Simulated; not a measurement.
# Li2B2O4, PBE: a self-consistent calculation at fixed positions

Program: an electronic-structure code (development build), plane waves with its own PAW datasets. The cell is a slab in vacuum. It was generated, and needn't be a real material.

## Input

Lengths are in Å, energies in eV and positions fractional. Keys for the starting density, mixing and convergence are left out.

```yaml
crystal:
  lattice:
    - [4.288975, 0.0, 0.0]
    - [0.006016, 4.284816, 0.0]
    - [0.0, 0.0, 12.988155]
  atoms:
    - { symbol: Li, position: [0.580219, 0.552658, 0.028759] }
    - { symbol: Li, position: [0.564465, 0.06925, 0.164712] }
    - { symbol: B, position: [0.056903, 0.063113, 0.033787] }
    - { symbol: B, position: [0.066251, 0.550273, 0.165539] }
    - { symbol: O, position: [0.805664, 0.717266, 0.223097] }
    - { symbol: O, position: [0.910322, 0.291699, 0.092397] }
    - { symbol: O, position: [0.325737, 0.402666, 0.222169] }
    - { symbol: O, position: [0.206496, 0.809642, 0.10003] }
kpoints:
  mp_grid: { grid: [4, 4, 1], shift: [0.0, 0.5, 0.0] }
magnetization:
  spin_polarized: false
scf:
  occupations: { method: fermi_dirac }
  lower_state_search: "off"
hamiltonian:
  pseudopotentials: { kind: paw }
  xc: pbe
basis:
  ecutwfc: 420
```

## Result

- Free energy: -2990.7241 eV per cell, -373.8405 eV per atom (its zero depends on the PAW datasets)
- Energy extrapolated to zero smearing: -2990.6442 eV per cell
- Valence electrons: 36
- k-points at the start of the run: 8
- Spin: not polarised

Electrons near each atom are the smooth valence density's integral over a sphere (radii in Å: Li 1.40, B 1.15, O 0.95). The spheres may overlap, only waves up to 11 Å⁻¹ are summed, and the values aren't ionic charges.

| Atom | Electrons |
|---|---|
| Li 1 | 2.70 |
| Li 2 | 3.50 |
| B 3 | 3.65 |
| B 4 | 4.35 |
| O 5 | 5.55 |
| O 6 | 5.89 |
| O 7 | 5.60 |
| O 8 | 5.81 |

Long-wave Fourier components of the smooth valence density, as its integral over the cell times exp(-iG·r), in electrons:

| h k l | d, Å | Re | Im |
|---|---|---|---|
| 0 0 1 | 12.988 | 20.0 | -24.5 |
| 0 0 2 | 6.494 | -4.68 | -20.5 |
| 0 0 3 | 4.329 | -8.31 | -3.33 |
| 1 0 0 | 4.289 | 4.78 | -1.52 |
| 0 1 0 | 4.285 | -4.76 | 1.55 |
| 1 0 1 | 4.073 | 3.41 | -3.43 |
| 1 0 -1 | 4.073 | 5.25 | 0.88 |
| 0 1 1 | 4.069 | 1.26 | 4.49 |
| 0 1 -1 | 4.069 | -2.43 | -4.81 |
| 1 0 2 | 3.579 | 0.97 | -4.57 |
| 1 0 -2 | 3.579 | 4.31 | 3.77 |
| 0 1 2 | 3.576 | 4.45 | -1.15 |
| 0 1 -2 | 3.576 | 3.85 | -3.07 |
| 0 0 4 | 3.247 | 0.71 | 0.24 |

This state isn't known to be the ground state.
